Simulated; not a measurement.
# Gd4Pt4Sn4, r2SCAN: a self-consistent calculation at fixed positions

Program: an electronic-structure code (development build), plane waves with its own PAW datasets. The cell is a known structure type with other elements put in, at an estimated volume. It was generated, and needn't be a real material.

## Input

Lengths are in Å, energies in eV and positions fractional. Keys for the starting density, mixing and convergence are left out.

```yaml
crystal:
  lattice:
    - [7.486589, 0.0, 0.0]
    - [0.0, 4.687256, 0.0]
    - [0.0, 0.0, 7.991371]
  atoms:
    - { symbol: Gd, position: [0.0, 0.25, 0.7] }
    - { symbol: Gd, position: [0.5, 0.75, 0.2] }
    - { symbol: Gd, position: [0.5, 0.25, 0.8] }
    - { symbol: Gd, position: [0.0, 0.75, 0.3] }
    - { symbol: Pt, position: [0.199, 0.25, 0.09] }
    - { symbol: Pt, position: [0.301, 0.75, 0.59] }
    - { symbol: Pt, position: [0.699, 0.25, 0.41] }
    - { symbol: Pt, position: [0.801, 0.75, 0.91] }
    - { symbol: Sn, position: [0.301, 0.25, 0.41] }
    - { symbol: Sn, position: [0.199, 0.75, 0.91] }
    - { symbol: Sn, position: [0.801, 0.25, 0.09] }
    - { symbol: Sn, position: [0.699, 0.75, 0.59] }
kpoints:
  mp_grid: { grid: [3, 4, 3], shift: [0.5, 0.0, 0.5] }
magnetization:
  spin_polarized: false
scf:
  occupations: { method: fermi_dirac }
  lower_state_search: standard
hamiltonian:
  pseudopotentials: { kind: paw }
  xc: r2scan
basis:
  ecutwfc: 500
```

## Result

- Free energy: -111667.9074 eV per cell, -9305.6590 eV per atom (its zero depends on the PAW datasets)
- Energy extrapolated to zero smearing: -111667.6158 eV per cell
- Valence electrons: 200
- k-points at the start of the run: 19 (the crystal's symmetry wasn't imposed)
- Spin: not polarised

Electrons near each atom are the smooth valence density's integral over a sphere (radii in Å: Gd 1.40, Pt 1.40, Sn 1.40). The spheres may overlap, only waves up to 11 Å⁻¹ are summed, and the values aren't ionic charges.

| Atom | Electrons |
|---|---|
| Gd 1 | 15.79 |
| Gd 2 | 15.79 |
| Gd 3 | 15.79 |
| Gd 4 | 15.79 |
| Pt 5 | 17.03 |
| Pt 6 | 17.03 |
| Pt 7 | 17.03 |
| Pt 8 | 17.03 |
| Sn 9 | 12.40 |
| Sn 10 | 12.40 |
| Sn 11 | 12.40 |
| Sn 12 | 12.40 |

Long-wave Fourier components of the smooth valence density, as the integral over the cell of the density times exp(-iG·r), in electrons:

| h k l | d, Å | Re | Im |
|---|---|---|---|
| 1 0 1 | 5.464 | 10.4 | 0.00 |
| 1 0 -1 | 5.464 | 10.4 | 0.00 |
| 0 1 1 | 4.043 | -1.61 | 0.00 |
| 0 1 -1 | 4.043 | 1.60 | 0.00 |
| 0 0 2 | 3.996 | -1.59 | 0.00 |
| 2 0 0 | 3.743 | -23.2 | 0.00 |
| 1 1 1 | 3.558 | -10.3 | 0.00 |
| 1 1 -1 | 3.558 | -10.3 | 0.00 |
| 1 -1 1 | 3.558 | 10.3 | 0.00 |
| 1 -1 -1 | 3.558 | 10.3 | 0.00 |
| 1 0 2 | 3.525 | -11.0 | 0.00 |
| 1 0 -2 | 3.525 | 11.0 | 0.00 |
| 2 0 1 | 3.390 | -3.93 | 0.00 |
| 2 0 -1 | 3.390 | 3.93 | 0.00 |

This state isn't known to be the ground state. Spin polarisation was switched off, and a magnetic state may lie much lower.
